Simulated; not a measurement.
# NBiCa3, PBE: a self-consistent calculation at fixed positions

Program: an electronic-structure code (development build), plane waves with its own PAW datasets. The cell is strained, with displaced atoms. It was generated, and needn't be a real material.

## Input

Lengths are in Å, energies in eV and positions fractional. Keys for the starting density, mixing and convergence are left out.

```yaml
crystal:
  lattice:
    - [5.020928, -0.04462, 0.0006]
    - [-0.04462, 5.067189, 0.020177]
    - [0.0006, 0.020177, 5.099098]
  atoms:
    - { symbol: "N", position: [0.497338, 0.509601, 0.5059], spin: 0.2 }
    - { symbol: Bi, position: [0.00345, 0.994797, 0.972282], spin: 0.2 }
    - { symbol: Ca, position: [0.985807, 0.474586, 0.490475], spin: 0.2 }
    - { symbol: Ca, position: [0.515229, 0.99139, 0.499887], spin: 0.2 }
    - { symbol: Ca, position: [0.51475, 0.476081, 0.962158], spin: 0.2 }
kpoints:
  mp_grid: { grid: [4, 4, 4], shift: [0.5, 0.0, 0.5] }
magnetization:
  spin_polarized: true
scf:
  occupations: { method: fermi_dirac, width: 0.089 }
hamiltonian:
  pseudopotentials: { kind: paw }
  xc: pbe
basis:
  ecutwfc: 420
total_charge: 1.0
```

## Result

- Free energy: -18243.2061 eV per cell, -3648.6412 eV per atom (its zero depends on the PAW datasets)
- Energy extrapolated to zero smearing: -18243.1532 eV per cell
- Valence electrons: 49
- k-points at the start of the run: 32
- Spin: collinear, with every site's spin moment under 0.01 μB

Electrons near each atom are the smooth valence density's integral over a sphere (radii in Å: N 1.02, Bi 1.40, Ca 1.40). The spheres may overlap, only waves up to 11 Å⁻¹ are summed, and the values aren't ionic charges.

| Atom | Electrons |
|---|---|
| N 1 | 4.60 |
| Bi 2 | 12.82 |
| Ca 3 | 8.39 |
| Ca 4 | 8.39 |
| Ca 5 | 8.42 |

Long-wave Fourier components of the smooth valence density, as its integral over the cell times exp(-iG·r), in electrons:

| h k l | d, Å | Re | Im |
|---|---|---|---|
| 0 0 1 | 5.099 | -0.98 | 3.61 |
| 0 1 0 | 5.066 | -0.43 | -1.30 |
| 1 0 0 | 5.020 | -0.59 | 1.81 |
| 0 1 1 | 3.608 | 7.23 | 0.15 |
| 1 -1 0 | 3.598 | 6.97 | -0.33 |
| 0 1 -1 | 3.580 | 6.95 | -0.56 |
| 1 0 1 | 3.578 | 7.03 | -1.14 |
| 1 0 -1 | 3.577 | 7.18 | -0.33 |
| 1 1 0 | 3.535 | 7.16 | -1.01 |
| 1 -1 -1 | 2.947 | 19.9 | -6.24 |
| 1 -1 1 | 2.932 | 20.6 | -0.12 |
| 1 1 1 | 2.913 | 20.0 | 4.71 |
| 1 1 -1 | 2.897 | 20.2 | -1.39 |
| 0 0 2 | 2.550 | 22.9 | 4.71 |

This state isn't known to be the ground state.
